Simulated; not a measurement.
# Zr9In3, PBE: a self-consistent calculation at fixed positions

Program: an electronic-structure code (development build), plane waves with its own PAW datasets. The cell is a slab in vacuum. It was generated, and needn't be a real material.

## Input

Lengths are in Å, energies in eV and positions fractional. Keys for the starting density, mixing and convergence are left out.

```yaml
crystal:
  lattice:
    - [4.503601, 0.0, 0.0]
    - [-0.048578, 6.589857, 0.0]
    - [0.0, 0.0, 24.94813369]
  atoms:
    - { symbol: Zr, position: [0.510703, 0.870678, 0.40357619] }
    - { symbol: Zr, position: [0.505142, 0.371214, 0.52991469] }
    - { symbol: Zr, position: [0.475136, 0.847189, 0.65676507] }
    - { symbol: Zr, position: [0.463131, 0.391265, 0.4072296] }
    - { symbol: Zr, position: [0.512361, 0.862073, 0.53203449] }
    - { symbol: Zr, position: [0.448832, 0.353629, 0.65929315] }
    - { symbol: Zr, position: [0.003413, 0.610822, 0.34070685] }
    - { symbol: Zr, position: [0.978144, 0.120524, 0.46776376] }
    - { symbol: Zr, position: [0.96297, 0.607045, 0.59168324] }
    - { symbol: In, position: [0.985607, 0.127808, 0.34283142] }
    - { symbol: In, position: [0.999769, 0.618791, 0.46725119] }
    - { symbol: In, position: [0.984931, 0.116187, 0.5962166] }
kpoints:
  mp_grid: { grid: [4, 3, 1], shift: [0.5, 0.5, 0.0] }
magnetization:
  spin_polarized: false
scf:
  occupations: { method: fermi_dirac }
  lower_state_search: "off"
hamiltonian:
  pseudopotentials: { kind: paw }
  xc: pbe
efield:
  axis: 3
  dipole_correction: true
basis:
  ecutwfc: 420
```

## Result

- Free energy: -54444.0997 eV per cell, -4537.0083 eV per atom (its zero depends on the PAW datasets)
- Energy extrapolated to zero smearing: -54443.8210 eV per cell
- Valence electrons: 147
- k-points at the start of the run: 6
- Spin: not polarised

Electrons near each atom are the smooth valence density's integral over a sphere (radii in Å: Zr 1.40, In 1.40). The spheres may overlap, only waves up to 11 Å⁻¹ are summed, and the values aren't ionic charges.

| Atom | Electrons |
|---|---|
| Zr 1 | 9.96 |
| Zr 2 | 10.04 |
| Zr 3 | 9.88 |
| Zr 4 | 10.02 |
| Zr 5 | 10.01 |
| Zr 6 | 9.86 |
| Zr 7 | 9.88 |
| Zr 8 | 10.00 |
| Zr 9 | 10.01 |
| In 10 | 11.45 |
| In 11 | 11.63 |
| In 12 | 11.56 |

Long-wave Fourier components of the smooth valence density, as its integral over the cell times exp(-iG·r), in electrons:

| h k l | d, Å | Re | Im |
|---|---|---|---|
| 0 0 1 | 24.948 | -114 | -0.81 |
| 0 0 2 | 12.474 | 42.0 | 0.86 |
| 0 0 3 | 8.316 | 16.1 | -0.05 |
| 0 1 0 | 6.590 | -1.89 | -0.69 |
| 0 1 1 | 6.371 | 1.74 | 0.45 |
| 0 1 -1 | 6.371 | 1.98 | -0.65 |
| 0 0 4 | 6.237 | -28.7 | -0.68 |
| 0 1 2 | 5.827 | -2.30 | 0.34 |
| 0 1 -2 | 5.827 | -1.58 | 3.04 |
| 0 1 3 | 5.165 | 3.60 | -0.39 |
| 0 1 -3 | 5.165 | 0.98 | -4.68 |
| 0 0 5 | 4.990 | 7.53 | 0.10 |
| 0 1 4 | 4.530 | -4.45 | -0.49 |
| 0 1 -4 | 4.530 | -0.63 | 4.22 |

This state isn't known to be the ground state.
